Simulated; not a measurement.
# O11Si2Sb4, r2SCAN: a self-consistent calculation at fixed positions

Program: an electronic-structure code (development build), plane waves with its own PAW datasets. The cell is a crystal's, with a point defect. It was generated, and needn't be a real material.

## Input

Lengths are in Å, energies in eV and positions fractional. Keys for the starting density, mixing and convergence are left out.

```yaml
crystal:
  lattice:
    - [-1.178966, 3.790314, 4.70462]
    - [6.438395, -1.913303, 0.044519]
    - [1.226061, 4.021591, -4.878449]
  atoms:
    - { symbol: O, position: [0.282307, 0.839469, 0.130507] }
    - { symbol: O, position: [0.793742, 0.841298, 0.631208] }
    - { symbol: O, position: [0.200131, 0.15324, 0.380663] }
    - { symbol: O, position: [0.708294, 0.176537, 0.879278] }
    - { symbol: O, position: [0.046999, 0.396896, 0.637209] }
    - { symbol: O, position: [0.469415, 0.627203, 0.867092] }
    - { symbol: O, position: [0.9504, 0.587666, 0.354689] }
    - { symbol: Si, position: [0.988802, 0.998313, 0.504157] }
    - { symbol: Si, position: [0.495287, 0.993935, 0.010434] }
    - { symbol: O, position: [0.283168, 0.872764, 0.646139] }
    - { symbol: O, position: [0.793528, 0.866755, 0.147992] }
    - { symbol: O, position: [0.226803, 0.135969, 0.845803] }
    - { symbol: O, position: [0.717205, 0.125061, 0.346397] }
    - { symbol: Sb, position: [0.275083, 0.613576, 0.526737] }
    - { symbol: Sb, position: [0.779111, 0.609587, 0.031507] }
    - { symbol: Sb, position: [0.244014, 0.387919, 0.979947] }
    - { symbol: Sb, position: [0.72354, 0.399496, 0.473991] }
kpoints:
  mp_grid: { grid: [3, 3, 3], shift: [0.5, 0.0, 0.0] }
magnetization:
  spin_polarized: false
scf:
  occupations: { method: methfessel_paxton, width: 0.1273 }
  lower_state_search: "off"
hamiltonian:
  pseudopotentials: { kind: paw }
  xc: r2scan
basis:
  ecutwfc: 500
```

## Result

- Free energy: -33515.4193 eV per cell, -1971.4953 eV per atom (its zero depends on the PAW datasets)
- Energy extrapolated to zero smearing: -33515.4194 eV per cell
- Valence electrons: 134
- k-points at the start of the run: 14
- Spin: not polarised

Electrons near each atom are the smooth valence density's integral over a sphere (radii in Å: O 0.95, Si 1.40, Sb 1.40). The spheres may overlap, only waves up to 11 Å⁻¹ are summed, and the values aren't ionic charges.

| Atom | Electrons |
|---|---|
| O 1 | 5.62 |
| O 2 | 5.65 |
| O 3 | 5.60 |
| O 4 | 5.53 |
| O 5 | 5.85 |
| O 6 | 5.83 |
| O 7 | 5.95 |
| Si 8 | 4.37 |
| Si 9 | 3.90 |
| O 10 | 5.67 |
| O 11 | 5.70 |
| O 12 | 5.70 |
| O 13 | 5.63 |
| Sb 14 | 13.63 |
| Sb 15 | 13.44 |
| Sb 16 | 13.38 |
| Sb 17 | 13.51 |

Long-wave Fourier components of the smooth valence density, as its integral over the cell times exp(-iG·r), in electrons:

| h k l | d, Å | Re | Im |
|---|---|---|---|
| 0 1 0 | 6.256 | -19.6 | 4.20 |
| 0 0 1 | 6.240 | -3.46 | 3.06 |
| 1 0 0 | 5.579 | 4.53 | -1.29 |
| 1 -1 0 | 5.211 | -1.95 | 2.17 |
| 1 0 -1 | 4.788 | -22.0 | 4.52 |
| 0 1 -1 | 4.632 | 0.04 | 4.02 |
| 1 -1 -1 | 4.346 | 32.2 | -1.00 |
| 0 1 1 | 4.231 | 4.87 | -0.48 |
| 1 0 1 | 3.727 | 3.83 | -5.08 |
| 1 -1 1 | 3.725 | 9.78 | 3.99 |
| 1 1 0 | 3.568 | -4.29 | -2.88 |
| 1 1 -1 | 3.422 | -21.1 | -2.43 |
| 1 -2 0 | 3.286 | 1.42 | -2.75 |
| 0 2 0 | 3.128 | 3.00 | -4.04 |

This state isn't known to be the ground state.
